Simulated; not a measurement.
# BaGaHSn, r2SCAN with spin-orbit coupling: a self-consistent calculation at fixed positions

Program: an electronic-structure code (development build), plane waves with its own PAW datasets. The cell matches entry 4124016 of the Crystallography Open Database, at 1.044 times its volume per atom.

## Input

Lengths are in Å, energies in eV and positions fractional. Keys for the starting density, mixing and convergence are left out.

```yaml
crystal:
  lattice:
    - [4.624689, 0.0, 0.0]
    - [-2.312345, 4.005099, 0.0]
    - [0.0, 0.0, 5.374337]
  atoms:
    - { symbol: Ba, position: [0.0, 0.0, 0.0] }
    - { symbol: Ga, position: [0.6667, 0.3333, 0.5509] }
    - { symbol: H, position: [0.6667, 0.3333, 0.8737] }
    - { symbol: Sn, position: [0.3333, 0.6667, 0.4424] }
kpoints:
  mp_grid: { grid: [5, 5, 4], shift: [0.0, 0.0, 0.5] }
magnetization:
  noncollinear: true
  spin_orbit: true
scf:
  occupations: { method: fermi_dirac }
hamiltonian:
  pseudopotentials: { kind: paw_fr }
  xc: r2scan
basis:
  ecutwfc: 500
```

## Result

- Free energy: -15785.6424 eV per cell, -3946.4106 eV per atom (its zero depends on the PAW datasets)
- Energy extrapolated to zero smearing: -15785.6405 eV per cell
- Valence electrons: 38
- k-points at the start of the run: 30
- Spin: spinor wavefunctions, with every site's spin moment under 0.01 μB

Electrons near each atom are the smooth valence density's integral over a sphere (radii in Å: Ba 1.40, Ga 1.40, H 0.66, Sn 1.40). The spheres may overlap, only waves up to 11 Å⁻¹ are summed, and the values aren't ionic charges.

| Atom | Electrons |
|---|---|
| Ba 1 | 7.33 |
| Ga 2 | 12.08 |
| H 3 | 0.66 |
| Sn 4 | 12.36 |

Long-wave Fourier components of the smooth valence density, as its integral over the cell times exp(-iG·r), in electrons:

| h k l | d, Å | Re | Im |
|---|---|---|---|
| 0 0 1 | 5.374 | -14.2 | 0.11 |
| 1 -1 0 | 4.005 | -5.59 | -0.93 |
| 0 1 0 | 4.005 | -5.58 | -0.93 |
| 1 0 0 | 4.005 | -5.58 | 0.93 |
| 1 -1 1 | 3.211 | 17.8 | 0.09 |
| 1 -1 -1 | 3.211 | 6.34 | 0.48 |
| 1 0 1 | 3.211 | 6.33 | -0.48 |
| 1 0 -1 | 3.211 | 17.8 | -0.09 |
| 0 1 1 | 3.211 | 17.8 | 0.09 |
| 0 1 -1 | 3.211 | 6.33 | 0.48 |
| 0 0 2 | 2.687 | 15.0 | 0.42 |
| 1 -2 0 | 2.312 | 16.3 | 0.00 |
| 2 -1 0 | 2.312 | 16.3 | 0.00 |
| 1 1 0 | 2.312 | 16.3 | 0.00 |

This state isn't known to be the ground state.
